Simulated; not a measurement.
# Ru3Hf4, PBEsol: a self-consistent calculation at fixed positions

Program: an electronic-structure code (development build), plane waves with its own PAW datasets. The cell is a crystal's, with a point defect. It was generated, and needn't be a real material.

## Input

Lengths are in Å, energies in eV and positions fractional. Keys for the starting density, mixing and convergence are left out.

```yaml
crystal:
  lattice:
    - [6.397163, -0.045713, -0.02822]
    - [-0.045713, 6.538564, -0.115944]
    - [-0.01411, -0.057972, 3.208461]
  atoms:
    - { symbol: Ru, position: [0.241631, 0.719487, 0.529119], spin: 2, spin_axis: [0.49755, -0.86602, 0.04952] }
    - { symbol: Ru, position: [0.751662, 0.238217, 0.540296], spin: 2, spin_axis: [-0.81266, 0.05756, -0.57988] }
    - { symbol: Ru, position: [0.745032, 0.790596, 0.422], spin: 2, spin_axis: [0.93829, 0.2562, -0.23231] }
    - { symbol: Hf, position: [0.998016, 0.030753, 0.009565] }
    - { symbol: Hf, position: [0.003825, 0.492828, 0.988332] }
    - { symbol: Hf, position: [0.504719, 0.979595, 0.99223] }
    - { symbol: Hf, position: [0.499186, 0.518621, 0.954355] }
kpoints:
  mp_grid: { grid: [3, 3, 6], shift: [0.0, 0.0, 0.5] }
magnetization:
  noncollinear: true
  spin_orbit: false
scf:
  occupations: { method: methfessel_paxton, width: 0.1458 }
hamiltonian:
  pseudopotentials: { kind: paw }
  xc: pbesol
basis:
  ecutwfc: 420
```

## Result

- Free energy: -79843.2397 eV per cell, -11406.1771 eV per atom (its zero depends on the PAW datasets)
- Energy extrapolated to zero smearing: -79843.2383 eV per cell
- Valence electrons: 152
- k-points at the start of the run: 54
- Spin: spinor wavefunctions, with every site's spin moment under 0.01 μB

Electrons near each atom are the smooth valence density's integral over a sphere (radii in Å: Ru 1.40, Hf 1.40). The spheres may overlap, only waves up to 11 Å⁻¹ are summed, and the values aren't ionic charges.

| Atom | Electrons |
|---|---|
| Ru 1 | 15.39 |
| Ru 2 | 15.39 |
| Ru 3 | 15.44 |
| Hf 4 | 24.15 |
| Hf 5 | 24.13 |
| Hf 6 | 24.27 |
| Hf 7 | 24.14 |

Long-wave Fourier components of the smooth valence density, as its integral over the cell times exp(-iG·r), in electrons:

| h k l | d, Å | Re | Im |
|---|---|---|---|
| 0 1 0 | 6.535 | 1.48 | 13.8 |
| 1 0 0 | 6.396 | 0.45 | 14.6 |
| 1 -1 0 | 4.604 | -13.5 | 18.5 |
| 1 1 0 | 4.539 | 12.3 | -2.03 |
| 0 2 0 | 3.267 | 41.7 | -5.22 |
| 0 0 1 | 3.207 | 42.4 | 5.90 |
| 2 0 0 | 3.198 | 41.6 | -2.76 |
| 1 -2 0 | 2.927 | 6.24 | -2.96 |
| 0 1 -1 | 2.921 | -4.82 | -0.32 |
| 1 2 0 | 2.893 | -7.33 | -14.0 |
| 2 -1 0 | 2.889 | -3.55 | 8.73 |
| 1 0 -1 | 2.877 | -3.52 | -2.52 |
| 2 1 0 | 2.857 | 0.40 | -8.42 |
| 1 0 1 | 2.856 | 4.12 | -12.7 |

This state isn't known to be the ground state.
